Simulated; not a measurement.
# I6PdRb2, PBEsol: a self-consistent calculation at fixed positions

Program: an electronic-structure code (development build), plane waves with its own PAW datasets. The cell is strained, with displaced atoms. It was generated, and needn't be a real material.

## Input

Lengths are in Å, energies in eV and positions fractional. Keys for the starting density, mixing and convergence are left out.

```yaml
crystal:
  lattice:
    - [0.120088, 5.7166, 5.595832]
    - [5.822361, 0.032528, 5.683392]
    - [5.8918, 5.873599, -0.036911]
  atoms:
    - { symbol: I, position: [0.772892, 0.222697, 0.238326] }
    - { symbol: I, position: [0.228125, 0.754777, 0.24647] }
    - { symbol: I, position: [0.243205, 0.747845, 0.772357] }
    - { symbol: I, position: [0.761395, 0.240739, 0.75428] }
    - { symbol: I, position: [0.223652, 0.245421, 0.783114] }
    - { symbol: I, position: [0.76295, 0.771444, 0.235961] }
    - { symbol: Pd, position: [0.999385, 0.004249, 0.007892] }
    - { symbol: Rb, position: [0.258668, 0.264133, 0.240062] }
    - { symbol: Rb, position: [0.750535, 0.755423, 0.754214] }
kpoints:
  mp_grid: { grid: [3, 3, 3], shift: [0.0, 0.0, 0.0] }
magnetization:
  spin_polarized: false
scf:
  occupations: { method: fermi_dirac }
  lower_state_search: "off"
hamiltonian:
  pseudopotentials: { kind: paw }
  xc: pbesol
basis:
  ecutwfc: 420
```

## Result

- Free energy: -57940.8679 eV per cell, -6437.8742 eV per atom (its zero depends on the PAW datasets)
- Energy extrapolated to zero smearing: -57940.8208 eV per cell
- Valence electrons: 138
- k-points at the start of the run: 14
- Spin: not polarised

Electrons near each atom are the smooth valence density's integral over a sphere (radii in Å: I 1.40, Pd 1.40, Rb 1.40). The spheres may overlap, only waves up to 11 Å⁻¹ are summed, and the values aren't ionic charges.

| Atom | Electrons |
|---|---|
| I 1 | 15.07 |
| I 2 | 15.04 |
| I 3 | 15.03 |
| I 4 | 15.03 |
| I 5 | 15.07 |
| I 6 | 15.06 |
| Pd 7 | 17.26 |
| Rb 8 | 7.42 |
| Rb 9 | 7.43 |

Long-wave Fourier components of the smooth valence density, as its integral over the cell times exp(-iG·r), in electrons:

| h k l | d, Å | Re | Im |
|---|---|---|---|
| 0 0 1 | 6.732 | 25.4 | -1.13 |
| 1 1 1 | 6.673 | 23.4 | -1.12 |
| 0 1 0 | 6.628 | 22.0 | -0.28 |
| 1 0 0 | 6.492 | 25.4 | 0.18 |
| 0 1 1 | 5.795 | 31.1 | -5.21 |
| 1 0 1 | 5.776 | 30.9 | -4.41 |
| 1 1 0 | 5.657 | 31.2 | 3.75 |
| 1 1 2 | 4.160 | 0.16 | -6.06 |
| 0 1 -1 | 4.087 | 0.35 | 1.97 |
| 1 2 1 | 4.067 | 0.57 | -0.85 |
| 1 0 -1 | 4.029 | 1.27 | -0.95 |
| 1 -1 0 | 4.025 | 0.62 | 6.19 |
| 2 1 1 | 3.998 | 0.68 | -4.31 |
| 1 0 2 | 3.527 | 15.4 | -1.96 |

This state isn't known to be the ground state.
